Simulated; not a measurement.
# N3Zn4Li4, r2SCAN: a self-consistent calculation at fixed positions

Program: an electronic-structure code (development build), plane waves with its own PAW datasets. The cell is a crystal's, with a point defect. It was generated, and needn't be a real material.

## Input

Lengths are in Å, energies in eV and positions fractional. Keys for the starting density, mixing and convergence are left out.

```yaml
crystal:
  lattice:
    - [-2.36374, 4.724382, 2.314838]
    - [2.359221, -2.383357, 4.66749]
    - [2.386642, 2.381069, -0.014854]
  atoms:
    - { symbol: "N", position: [0.981308, 0.991963, 0.972906] }
    - { symbol: "N", position: [0.989813, 0.501049, 0.516703] }
    - { symbol: "N", position: [0.473988, 0.235042, 0.247777] }
    - { symbol: Zn, position: [0.374365, 0.550154, 0.303486] }
    - { symbol: Zn, position: [0.364739, 0.060006, 0.823299] }
    - { symbol: Zn, position: [0.888896, 0.329853, 0.050173] }
    - { symbol: Zn, position: [0.856358, 0.820223, 0.540409] }
    - { symbol: Li, position: [0.142439, 0.2164, 0.430806] }
    - { symbol: Li, position: [0.125366, 0.683638, 0.909953] }
    - { symbol: Li, position: [0.637789, 0.941127, 0.202652] }
    - { symbol: Li, position: [0.621057, 0.44323, 0.691584] }
kpoints:
  mp_grid: { grid: [4, 3, 6], shift: [0.0, 0.0, 0.5] }
magnetization:
  spin_polarized: false
scf:
  occupations: { method: methfessel_paxton, width: 0.0262 }
  lower_state_search: "off"
hamiltonian:
  pseudopotentials: { kind: paw }
  xc: r2scan
basis:
  ecutwfc: 500
```

## Result

- Free energy: -15278.1538 eV per cell, -1388.9231 eV per atom (its zero depends on the PAW datasets)
- Energy extrapolated to zero smearing: -15278.1538 eV per cell
- Valence electrons: 75
- k-points at the start of the run: 36
- Spin: not polarised

Electrons near each atom are the smooth valence density's integral over a sphere (radii in Å: N 1.02, Zn 1.40, Li 1.40). The spheres may overlap, only waves up to 11 Å⁻¹ are summed, and the values aren't ionic charges.

| Atom | Electrons |
|---|---|
| N 1 | 4.96 |
| N 2 | 5.01 |
| N 3 | 5.00 |
| Zn 4 | 11.74 |
| Zn 5 | 11.84 |
| Zn 6 | 11.97 |
| Zn 7 | 11.80 |
| Li 8 | 4.44 |
| Li 9 | 3.88 |
| Li 10 | 3.97 |
| Li 11 | 3.76 |

Long-wave Fourier components of the smooth valence density, as its integral over the cell times exp(-iG·r), in electrons:

| h k l | d, Å | Re | Im |
|---|---|---|---|
| 0 1 0 | 5.644 | -0.88 | -4.60 |
| 1 0 0 | 5.427 | 4.54 | -0.35 |
| 1 -1 0 | 4.341 | 2.01 | -2.93 |
| 1 1 0 | 3.589 | -3.84 | 3.75 |
| 0 0 1 | 3.226 | 0.60 | -3.49 |
| 1 0 1 | 3.213 | 0.29 | 2.94 |
| 1 -1 1 | 2.870 | 1.53 | -2.96 |
| 0 1 1 | 2.862 | 2.84 | -0.23 |
| 0 2 0 | 2.822 | 5.99 | 2.75 |
| 0 1 -1 | 2.743 | 8.10 | -24.4 |
| 1 -2 0 | 2.722 | 11.1 | -24.3 |
| 1 1 1 | 2.720 | 11.8 | -22.8 |
| 2 0 0 | 2.713 | 7.28 | 26.5 |
| 2 -1 0 | 2.648 | -3.80 | 5.09 |

This state isn't known to be the ground state.
